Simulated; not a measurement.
# Ru3Zr3B3, PBE0: a self-consistent calculation at fixed positions

Program: an electronic-structure code (development build), plane waves with its own PAW datasets. The cell is a known structure type with other elements put in, then strained and with its atoms displaced. It was generated, and needn't be a real material.

## Input

Lengths are in Å, energies in eV and positions fractional. Keys for the starting density, mixing and convergence are left out.

```yaml
crystal:
  lattice:
    - [3.016565, 5.197963, -0.132683]
    - [-3.069727, 5.228656, -0.092696]
    - [-0.021966, -0.071482, 3.297802]
  atoms:
    - { symbol: Ru, position: [0.254329, 0.741846, 0.009293] }
    - { symbol: Ru, position: [0.750604, 0.010605, 0.047851] }
    - { symbol: Ru, position: [0.995029, 0.250239, 0.032362] }
    - { symbol: Zr, position: [0.576088, 0.416057, 0.498171] }
    - { symbol: Zr, position: [0.410348, 0.013966, 0.482197] }
    - { symbol: Zr, position: [0.036077, 0.585189, 0.531213] }
    - { symbol: B, position: [0.01271, 0.99409, 0.499289] }
    - { symbol: B, position: [0.312954, 0.345001, 0.013648] }
    - { symbol: B, position: [0.665381, 0.671805, 0.002225] }
kpoints:
  mp_grid: { grid: [2, 2, 4], shift: [0, 0, 0] }
magnetization:
  spin_polarized: false
scf:
  occupations: { method: fermi_dirac }
hamiltonian:
  pseudopotentials: { kind: paw }
  xc: pbe0
basis:
  ecutwfc: 420
```

## Result

The hybrid ran on the mesh above. Its free energy and density were then corrected to a 4×4×6 mesh, by adding the change that a PBE run showed between the two meshes.

- Free energy: -30668.8211 eV per cell, -3407.6468 eV per atom (its zero depends on the PAW datasets)
- Valence electrons: 93
- k-points at the start of the run: 12
- Spin: not polarised

Electrons near each atom are the smooth valence density's integral over a sphere (radii in Å: Ru 1.40, Zr 1.40, B 1.15). The spheres may overlap, only waves up to 11 Å⁻¹ are summed, and the values aren't ionic charges.

| Atom | Electrons |
|---|---|
| Ru 1 | 16.05 |
| Ru 2 | 15.87 |
| Ru 3 | 15.84 |
| Zr 4 | 10.65 |
| Zr 5 | 10.59 |
| Zr 6 | 10.70 |
| B 7 | 3.28 |
| B 8 | 3.31 |
| B 9 | 2.97 |

Long-wave Fourier components of the smooth valence density, as its integral over the cell times exp(-iG·r), in electrons:

| h k l | d, Å | Re | Im |
|---|---|---|---|
| 0 1 0 | 5.279 | 5.75 | -1.47 |
| 1 0 0 | 5.231 | 6.23 | -2.71 |
| 1 1 0 | 5.209 | 8.82 | 2.80 |
| 0 0 1 | 3.295 | 12.8 | -5.63 |
| 1 -1 0 | 3.043 | -13.7 | 9.94 |
| 1 2 0 | 3.030 | -13.9 | 7.66 |
| 2 1 0 | 3.003 | -10.5 | -5.97 |
| 1 1 -1 | 2.841 | 10.8 | -0.46 |
| 1 0 -1 | 2.831 | 8.46 | 1.66 |
| 0 1 -1 | 2.808 | 11.8 | 4.22 |
| 0 1 1 | 2.783 | 7.25 | -4.01 |
| 1 0 1 | 2.747 | 12.4 | 1.25 |
| 1 1 1 | 2.732 | 10.3 | -2.38 |
| 0 2 0 | 2.640 | 1.33 | -2.68 |

This state isn't known to be the ground state.
